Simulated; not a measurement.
# Rb2NaCrF6, r2SCAN: a self-consistent calculation at fixed positions

Program: an electronic-structure code (development build), plane waves with its own PAW datasets. The cell is a slab in vacuum. It was generated, and needn't be a real material.

## Input

Lengths are in Å, energies in eV and positions fractional. Keys for the starting density, mixing and convergence are left out.

```yaml
crystal:
  lattice:
    - [6.003552, 0.0, 0.0]
    - [0.022234, 8.420147, 0.0]
    - [0.0, 0.0, 10.081158]
  atoms:
    - { symbol: Rb, position: [0.377646, 0.363012, 0.07349], spin: 0.0 }
    - { symbol: Rb, position: [0.388291, 0.857718, 0.066625], spin: 0.0 }
    - { symbol: Na, position: [0.90116, 0.609777, 0.06782], spin: 0.0 }
    - { symbol: Cr, position: [0.877495, 0.119813, 0.061745], spin: 3.0 }
    - { symbol: F, position: [0.869903, 0.360101, 0.06265], spin: 0.0 }
    - { symbol: F, position: [0.123332, 0.114478, 0.203614], spin: 0.0 }
    - { symbol: F, position: [0.885911, 0.881626, 0.07408], spin: 0.0 }
    - { symbol: F, position: [0.162387, 0.60907, 0.234734], spin: 0.0 }
    - { symbol: F, position: [0.623304, 0.630269, 0.235795], spin: 0.0 }
    - { symbol: F, position: [0.656876, 0.115058, 0.202634], spin: 0.0 }
kpoints:
  mp_grid: { grid: [3, 2, 1], shift: [0.0, 0.0, 0.0] }
magnetization:
  spin_polarized: true
scf:
  occupations: { method: gaussian, width: 0.024 }
hamiltonian:
  pseudopotentials: { kind: paw }
  xc: r2scan
basis:
  ecutwfc: 500
```

## Result

- Free energy: -16290.1775 eV per cell, -1629.0177 eV per atom (its zero depends on the PAW datasets)
- Energy extrapolated to zero smearing: -16290.1743 eV per cell
- Valence electrons: 83
- k-points at the start of the run: 4
- Spin: collinear
- Total spin moment of the cell: about 3.0 μB

Electrons near each atom are the smooth valence density's integral over a sphere (radii in Å: Rb 1.40, Na 1.40, Cr 1.40, F 0.96). The spheres may overlap, only waves up to 11 Å⁻¹ are summed, and the values aren't ionic charges. The spin moments are the program's own, from other spheres that don't overlap.

| Atom | Electrons | Spin moment, μB |
|---|---|---|
| Rb 1 | 7.44 | 0.00 |
| Rb 2 | 7.44 | 0.00 |
| Na 3 | 8.37 | 0.00 |
| Cr 4 | 13.18 | 2.73 |
| F 5 | 6.72 | 0.01 |
| F 6 | 6.65 | -0.02 |
| F 7 | 6.70 | 0.01 |
| F 8 | 6.59 | -0.22 |
| F 9 | 6.58 | -0.27 |
| F 10 | 6.66 | -0.02 |

Long-wave Fourier components of the smooth valence density, as the integral over the cell of the density times exp(-iG·r), in electrons:

| h k l | d, Å | Re | Im |
|---|---|---|---|
| 0 0 1 | 10.081 | 52.1 | -49.2 |
| 0 1 0 | 8.420 | 3.56 | -3.48 |
| 0 1 1 | 6.463 | 4.70 | -6.27 |
| 0 1 -1 | 6.463 | 5.45 | -4.43 |
| 1 0 0 | 6.003 | 14.4 | 13.0 |
| 1 0 1 | 5.158 | 18.3 | 6.76 |
| 1 0 -1 | 5.158 | 8.73 | 17.7 |
| 0 0 2 | 5.041 | 6.19 | -43.8 |
| 1 1 0 | 4.894 | 7.23 | 0.63 |
| 1 -1 0 | 4.882 | -0.76 | 8.63 |
| 1 1 1 | 4.403 | 5.86 | -3.21 |
| 1 1 -1 | 4.403 | 4.25 | 4.06 |
| 1 -1 1 | 4.394 | 3.63 | 4.27 |
| 1 -1 -1 | 4.394 | -6.60 | 5.64 |

This state isn't known to be the ground state.
